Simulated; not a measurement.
# Al4Si4Na4, PBE: a self-consistent calculation at fixed positions

Program: an electronic-structure code (development build), plane waves with its own PAW datasets. The cell is strained, with displaced atoms. It was generated, and needn't be a real material.

## Input

Lengths are in Å, energies in eV and positions fractional. Keys for the starting density, mixing and convergence are left out.

```yaml
crystal:
  lattice:
    - [8.032278, -0.024531, 0.002337]
    - [-0.012266, 4.131693, 0.104016]
    - [4.018224, 0.173353, 7.273003]
  atoms:
    - { symbol: Al, position: [0.339577, 0.284884, 0.028953] }
    - { symbol: Al, position: [0.856142, 0.281626, 0.979077] }
    - { symbol: Al, position: [0.102665, 0.747729, 0.018807] }
    - { symbol: Al, position: [0.623469, 0.770694, 0.995294] }
    - { symbol: Si, position: [0.977551, 0.25311, 0.241323] }
    - { symbol: Si, position: [0.516954, 0.299692, 0.199802] }
    - { symbol: Si, position: [0.520908, 0.780933, 0.759372] }
    - { symbol: Si, position: [0.987901, 0.727516, 0.810294] }
    - { symbol: Na, position: [0.312498, 0.235065, 0.622102] }
    - { symbol: Na, position: [0.801393, 0.249046, 0.625522] }
    - { symbol: Na, position: [0.136973, 0.776302, 0.410294] }
    - { symbol: Na, position: [0.678624, 0.741962, 0.386328] }
kpoints:
  mp_grid: { grid: [3, 4, 3], shift: [0.0, 0.5, 0.0] }
magnetization:
  spin_polarized: false
scf:
  occupations: { method: fermi_dirac }
  lower_state_search: "off"
hamiltonian:
  pseudopotentials: { kind: paw }
  xc: pbe
basis:
  ecutwfc: 420
```

## Result

- Free energy: -10638.2314 eV per cell, -886.5193 eV per atom (its zero depends on the PAW datasets)
- Energy extrapolated to zero smearing: -10638.1991 eV per cell
- Valence electrons: 64
- k-points at the start of the run: 18
- Spin: not polarised

Electrons near each atom are the smooth valence density's integral over a sphere (radii in Å: Al 1.40, Si 1.40, Na 1.40). The spheres may overlap, only waves up to 11 Å⁻¹ are summed, and the values aren't ionic charges.

| Atom | Electrons |
|---|---|
| Al 1 | 2.09 |
| Al 2 | 2.37 |
| Al 3 | 2.18 |
| Al 4 | 2.28 |
| Si 5 | 3.30 |
| Si 6 | 3.45 |
| Si 7 | 3.21 |
| Si 8 | 3.60 |
| Na 9 | 8.28 |
| Na 10 | 8.38 |
| Na 11 | 8.28 |
| Na 12 | 8.36 |

Long-wave Fourier components of the smooth valence density, as the integral over the cell of the density times exp(-iG·r), in electrons:

| h k l | d, Å | Re | Im |
|---|---|---|---|
| 0 0 1 | 7.265 | -13.6 | 1.43 |
| 1 0 1 | 7.032 | -0.23 | -1.11 |
| 1 0 0 | 7.027 | 1.59 | 2.98 |
| 1 0 2 | 4.149 | -0.35 | 1.58 |
| 1 0 -1 | 4.146 | -1.74 | 0.86 |
| 0 1 0 | 4.128 | 0.60 | 0.02 |
| 2 0 1 | 4.016 | -0.57 | -0.69 |
| 0 1 1 | 3.670 | 9.78 | -0.18 |
| 0 0 2 | 3.632 | 1.67 | -0.79 |
| 1 -1 0 | 3.606 | 1.46 | -3.74 |
| 1 1 1 | 3.590 | -0.50 | -0.19 |
| 1 -1 1 | 3.530 | -1.42 | -0.31 |
| 2 0 2 | 3.516 | 13.4 | 1.87 |
| 1 1 0 | 3.514 | -0.48 | 0.27 |

This state isn't known to be the ground state.
